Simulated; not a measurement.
# GeCs2F6B, a composed functional: a self-consistent calculation at fixed positions

Program: an electronic-structure code (development build), plane waves with its own PAW datasets. The cell is a crystal's, with a point defect. It was generated, and needn't be a real material.

## Input

Lengths are in Å, energies in eV and positions fractional. Keys for the starting density, mixing and convergence are left out.

```yaml
crystal:
  lattice:
    - [0.001627, 4.44937, 4.36372]
    - [4.404155, 0.000339, 4.365008]
    - [4.383567, 4.43007, 0.020926]
  atoms:
    - { symbol: Ge, position: [0.014416, 0.003154, 0.01684] }
    - { symbol: Cs, position: [0.272289, 0.255969, 0.233881] }
    - { symbol: Cs, position: [0.783341, 0.750227, 0.740176] }
    - { symbol: F, position: [0.785084, 0.233006, 0.187676] }
    - { symbol: F, position: [0.176414, 0.801724, 0.181038] }
    - { symbol: F, position: [0.219256, 0.809424, 0.77632] }
    - { symbol: F, position: [0.780522, 0.18799, 0.827115] }
    - { symbol: F, position: [0.151698, 0.194844, 0.816151] }
    - { symbol: F, position: [0.773313, 0.846739, 0.150641] }
    - { symbol: B, position: [0.503704, 0.640319, 0.476229] }
kpoints:
  mp_grid: { grid: [4, 4, 4], shift: [0.5, 0.5, 0.0] }
magnetization:
  spin_polarized: false
scf:
  occupations: { method: fermi_dirac, width: 0.0121 }
  lower_state_search: "off"
hamiltonian:
  pseudopotentials: { kind: paw }
  xc: { exchange: { rpbe: 0.19, pbe: 0.81 }, correlation: pbe }
total_charge: -1
basis:
  ecutwfc: 420
```

## Result

- Free energy: -20636.6438 eV per cell, -2063.6644 eV per atom (its zero depends on the PAW datasets)
- Energy extrapolated to zero smearing: -20636.6421 eV per cell
- Valence electrons: 78
- k-points at the start of the run: 32
- Spin: not polarised

Electrons near each atom are the smooth valence density's integral over a sphere (radii in Å: Ge 1.40, Cs 1.40, F 0.96, B 1.15). The spheres may overlap, only waves up to 11 Å⁻¹ are summed, and the values aren't ionic charges.

| Atom | Electrons |
|---|---|
| Ge 1 | 18.61 |
| Cs 2 | 6.77 |
| Cs 3 | 6.77 |
| F 4 | 6.80 |
| F 5 | 7.07 |
| F 6 | 6.76 |
| F 7 | 6.78 |
| F 8 | 7.10 |
| F 9 | 6.80 |
| B 10 | 2.19 |

Long-wave Fourier components of the smooth valence density, as its integral over the cell times exp(-iG·r), in electrons:

| h k l | d, Å | Re | Im |
|---|---|---|---|
| 1 1 1 | 5.084 | 22.7 | 0.85 |
| 0 1 0 | 5.083 | 23.4 | 0.51 |
| 1 0 0 | 5.081 | 21.1 | 0.75 |
| 0 0 1 | 5.052 | 25.0 | -0.56 |
| 1 0 1 | 4.439 | 18.0 | 3.58 |
| 0 1 1 | 4.393 | 16.6 | -3.52 |
| 1 1 0 | 4.354 | 19.2 | -1.52 |
| 1 -1 0 | 3.129 | 8.68 | 1.23 |
| 1 1 2 | 3.116 | 10.9 | -2.08 |
| 2 1 1 | 3.115 | 12.0 | -11.9 |
| 0 1 -1 | 3.102 | 14.0 | -2.78 |
| 1 2 1 | 3.100 | 9.65 | -1.61 |
| 1 0 -1 | 3.084 | 11.6 | 0.37 |
| 2 0 1 | 2.675 | 1.91 | -3.31 |

This state isn't known to be the ground state.
